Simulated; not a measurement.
# In3, RPBE: a self-consistent calculation at fixed positions

Program: an electronic-structure code (development build), plane waves with its own PAW datasets. The cell is a crystal's, with a point defect. It was generated, and needn't be a real material.

## Input

Lengths are in Å, energies in eV and positions fractional. Keys for the starting density, mixing and convergence are left out.

```yaml
crystal:
  lattice:
    - [4.474468, 0.061309, 0.009612]
    - [0.061309, 4.483933, -0.064203]
    - [0.009612, -0.064203, 4.382366]
  atoms:
    - { symbol: In, position: [0.0033, 0.509834, 0.42731] }
    - { symbol: In, position: [0.579301, 0.989751, 0.496098] }
    - { symbol: In, position: [0.565535, 0.509905, 0.958403] }
kpoints:
  mp_grid: { grid: [4, 4, 4], shift: [0.0, 0.0, 0.0] }
magnetization:
  spin_polarized: false
scf:
  occupations: { method: fermi_dirac }
  lower_state_search: "off"
hamiltonian:
  pseudopotentials: { kind: paw }
  xc: rpbe
basis:
  ecutwfc: 420
```

## Result

- Free energy: -16818.0027 eV per cell, -5606.0009 eV per atom (its zero depends on the PAW datasets)
- Energy extrapolated to zero smearing: -16817.9682 eV per cell
- Valence electrons: 39
- k-points at the start of the run: 36
- Spin: not polarised

Electrons near each atom are the smooth valence density's integral over a sphere (radii in Å: In 1.40). The spheres may overlap, only waves up to 11 Å⁻¹ are summed, and the values aren't ionic charges.

| Atom | Electrons |
|---|---|
| In 1 | 11.44 |
| In 2 | 11.43 |
| In 3 | 11.45 |

Long-wave Fourier components of the smooth valence density, as its integral over the cell times exp(-iG·r), in electrons:

| h k l | d, Å | Re | Im |
|---|---|---|---|
| 0 1 0 | 4.481 | -9.85 | 1.85 |
| 1 0 0 | 4.473 | -7.84 | 8.45 |
| 0 0 1 | 4.381 | -9.05 | -2.01 |
| 1 1 0 | 3.210 | -8.07 | 0.34 |
| 0 1 -1 | 3.179 | -8.52 | -1.74 |
| 1 0 1 | 3.138 | -7.83 | -5.73 |
| 1 -1 0 | 3.123 | -7.03 | 1.15 |
| 1 0 -1 | 3.122 | -6.26 | 4.53 |
| 0 1 1 | 3.088 | -8.10 | 0.76 |
| 1 1 -1 | 2.611 | 16.5 | -10.7 |
| 1 -1 1 | 2.572 | 17.7 | -0.81 |
| 1 1 1 | 2.568 | 18.3 | -1.60 |
| 1 -1 -1 | 2.515 | 16.2 | -9.69 |
| 0 2 0 | 2.241 | 16.4 | -0.67 |

This state isn't known to be the ground state.
